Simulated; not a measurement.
# Tl3VO4, B3LYP: a self-consistent calculation at fixed positions

Program: an electronic-structure code (development build), plane waves with its own PAW datasets. The cell is a known structure type with other elements put in, then strained and with its atoms displaced. It was generated, and needn't be a real material.

## Input

Lengths are in Å, energies in eV and positions fractional. Keys for the starting density, mixing and convergence are left out.

```yaml
crystal:
  lattice:
    - [0.001911, 5.270741, -0.059761]
    - [5.351594, 0.001911, 0.049104]
    - [2.628792, 2.694695, -5.398307]
  atoms:
    - { symbol: Tl, position: [0.488561, 0.495345, 0.0132] }
    - { symbol: V, position: [0.009259, 0.024802, 0.97933] }
    - { symbol: Tl, position: [0.256591, 0.744996, 0.493767] }
    - { symbol: Tl, position: [0.716632, 0.177265, 0.556195] }
    - { symbol: O, position: [0.106932, 0.70724, 0.221847] }
    - { symbol: O, position: [0.316379, 0.333314, 0.756983] }
    - { symbol: O, position: [0.730803, 0.108982, 0.17795] }
    - { symbol: O, position: [0.887731, 0.89547, 0.79764] }
kpoints:
  mp_grid: { grid: [3, 2, 2], shift: [0, 0, 0] }
magnetization:
  spin_polarized: false
scf:
  occupations: { method: fermi_dirac }
hamiltonian:
  pseudopotentials: { kind: paw }
  xc: b3lyp
basis:
  ecutwfc: 420
```

## Result

The hybrid ran on the mesh above. Its free energy and density were then corrected to a 4×4×4 mesh, by adding the change that a BLYP run showed between the two meshes.

- Free energy: -39571.9950 eV per cell, -4946.4994 eV per atom (its zero depends on the PAW datasets)
- Valence electrons: 76
- k-points at the start of the run: 8
- Spin: not polarised

Electrons near each atom are the smooth valence density's integral over a sphere (radii in Å: Tl 1.40, V 1.40, O 0.95). The spheres may overlap, only waves up to 11 Å⁻¹ are summed, and the values aren't ionic charges.

| Atom | Electrons |
|---|---|
| Tl 1 | 11.22 |
| V 2 | 13.11 |
| Tl 3 | 11.28 |
| Tl 4 | 11.30 |
| O 5 | 5.56 |
| O 6 | 5.65 |
| O 7 | 5.68 |
| O 8 | 5.66 |

Long-wave Fourier components of the smooth valence density, as the integral over the cell of the density times exp(-iG·r), in electrons:

| h k l | d, Å | Re | Im |
|---|---|---|---|
| 0 0 1 | 5.391 | 6.28 | 4.02 |
| 0 1 0 | 4.828 | 8.83 | -0.44 |
| 1 0 1 | 4.777 | 3.91 | 1.64 |
| 0 1 1 | 4.759 | 6.55 | -0.55 |
| 1 0 0 | 4.694 | 3.73 | -0.98 |
| 1 1 1 | 3.757 | 2.44 | -5.44 |
| 1 -1 0 | 3.753 | 3.39 | 5.20 |
| 1 -1 1 | 3.122 | 27.5 | 14.1 |
| 1 1 2 | 3.087 | 30.1 | -15.9 |
| 1 1 0 | 3.078 | 30.4 | 19.6 |
| 1 -1 -1 | 3.040 | 29.2 | -13.9 |
| 0 1 -1 | 3.009 | -5.04 | -4.30 |
| 1 0 2 | 3.000 | 1.67 | 4.09 |
| 0 1 2 | 2.959 | -4.78 | 0.65 |

This state isn't known to be the ground state.
